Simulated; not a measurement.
# HY4, B3LYP5: a self-consistent calculation at fixed positions

Program: an electronic-structure code (development build), plane waves with its own PAW datasets. The system is an isolated atom, molecule or cluster in a periodic box.

## Input

Lengths are in Å, energies in eV and positions fractional. Keys for the starting density, mixing and convergence are left out.

```yaml
crystal:
  lattice:
    - [13.54371, 0.0, 0.0]
    - [0.0, 13.54371, 0.0]
    - [0.0, 0.0, 13.54371]
  atoms:
    - { symbol: H, position: [0.5, 0.5, 0.5] }
    - { symbol: "Y", position: [0.595967056, 0.404032944, 0.404032944] }
    - { symbol: "Y", position: [0.404032944, 0.595967056, 0.404032944] }
    - { symbol: "Y", position: [0.404032944, 0.404032944, 0.595967056] }
    - { symbol: "Y", position: [0.595967056, 0.595967056, 0.595967056] }
kpoints:
  mp_grid: { grid: [1, 1, 1], shift: [0, 0, 0] }
magnetization:
  spin_polarized: false
scf:
  occupations: { method: fermi_dirac }
hamiltonian:
  pseudopotentials: { kind: paw }
  xc: b3lyp5
total_charge: 1
basis:
  ecutwfc: 420
```

## Result

- Free energy: -15429.4968 eV per cell, -3085.8994 eV per atom (its zero depends on the PAW datasets)
- Valence electrons: 44
- Spin: not polarised

Electrons near each atom are the smooth valence density's integral over a sphere (radii in Å: H 0.66, Y 1.40). The spheres may overlap, only waves up to 11 Å⁻¹ are summed, and the values aren't ionic charges.

| Atom | Electrons |
|---|---|
| H 1 | 0.69 |
| Y 2 | 8.67 |
| Y 3 | 8.67 |
| Y 4 | 8.67 |
| Y 5 | 8.67 |

Long-wave Fourier components of the smooth valence density, as its integral over the cell times exp(-iG·r), in electrons:

| h k l | d, Å | Re | Im |
|---|---|---|---|
| 0 0 1 | 13.544 | -35.0 | 0.00 |
| 0 1 0 | 13.544 | -35.0 | 0.00 |
| 1 0 0 | 13.544 | -35.0 | 0.00 |
| 0 1 1 | 9.577 | 27.9 | 0.00 |
| 0 1 -1 | 9.577 | 27.9 | 0.00 |
| 1 0 1 | 9.577 | 27.9 | 0.00 |
| 1 0 -1 | 9.577 | 27.9 | 0.00 |
| 1 1 0 | 9.577 | 27.9 | 0.00 |
| 1 -1 0 | 9.577 | 27.9 | 0.00 |
| 1 1 1 | 7.819 | -22.3 | -6.36 |
| 1 1 -1 | 7.819 | -22.3 | 6.36 |
| 1 -1 1 | 7.819 | -22.3 | 6.36 |
| 1 -1 -1 | 7.819 | -22.3 | -6.36 |
| 0 0 2 | 6.772 | 14.5 | 0.00 |

This state isn't known to be the ground state.
